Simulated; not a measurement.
# Pb2Rh2, ωPBEh: a self-consistent calculation at fixed positions

Program: an electronic-structure code (development build), plane waves with its own PAW datasets. The cell is a known structure type with other elements put in, then strained and with its atoms displaced. It was generated, and needn't be a real material.

## Input

Lengths are in Å, energies in eV and positions fractional. Keys for the starting density, mixing and convergence are left out.

```yaml
crystal:
  lattice:
    - [4.001296, 0.028101, -0.049664]
    - [-1.976312, 3.609874, -0.044308]
    - [-0.069229, -0.111287, 5.555281]
  atoms:
    - { symbol: Pb, position: [0.36062, 0.656744, 0.259149] }
    - { symbol: Pb, position: [0.637458, 0.331759, 0.700601] }
    - { symbol: Rh, position: [0.056878, 0.066014, 0.96689], spin: 1.0 }
    - { symbol: Rh, position: [0.013099, 0.98752, 0.510919], spin: 1.0 }
kpoints:
  mp_grid: { grid: [3, 3, 2], shift: [0, 0, 0] }
magnetization:
  spin_polarized: true
scf:
  occupations: { method: fermi_dirac }
hamiltonian:
  pseudopotentials: { kind: paw }
  xc: wpbeh
basis:
  ecutwfc: 420
```

## Result

The hybrid ran on the mesh above. Its free energy and density were then corrected to a 5×5×3 mesh, by adding the change that a PBE run showed between the two meshes.

- Free energy: -36600.3852 eV per cell, -9150.0963 eV per atom (its zero depends on the PAW datasets)
- Valence electrons: 62
- k-points at the start of the run: 10
- Spin: collinear, with every site's spin moment under 0.01 μB

Electrons near each atom are the smooth valence density's integral over a sphere (radii in Å: Pb 1.40, Rh 1.40). The spheres may overlap, only waves up to 11 Å⁻¹ are summed, and the values aren't ionic charges.

| Atom | Electrons |
|---|---|
| Pb 1 | 12.13 |
| Pb 2 | 12.33 |
| Rh 3 | 16.39 |
| Rh 4 | 16.69 |

Long-wave Fourier components of the smooth valence density, as its integral over the cell times exp(-iG·r), in electrons:

| h k l | d, Å | Re | Im |
|---|---|---|---|
| 0 0 1 | 5.551 | -4.38 | 3.54 |
| 0 1 0 | 3.622 | 14.3 | -4.38 |
| 1 0 0 | 3.521 | 12.3 | -5.36 |
| 1 -1 0 | 3.482 | 18.5 | -1.09 |
| 0 1 -1 | 3.088 | -13.3 | -7.08 |
| 1 0 -1 | 3.029 | 11.3 | -7.28 |
| 0 1 1 | 2.981 | 13.4 | -0.12 |
| 1 -1 -1 | 2.954 | -12.8 | 1.41 |
| 1 -1 1 | 2.946 | 14.3 | 6.62 |
| 1 0 1 | 2.920 | -9.08 | -1.22 |
| 0 0 2 | 2.775 | 6.70 | -0.54 |
| 0 1 -2 | 2.245 | 21.1 | -5.98 |
| 1 0 -2 | 2.224 | 16.6 | -5.82 |
| 1 -1 -2 | 2.173 | 20.7 | -4.58 |

This state isn't known to be the ground state.
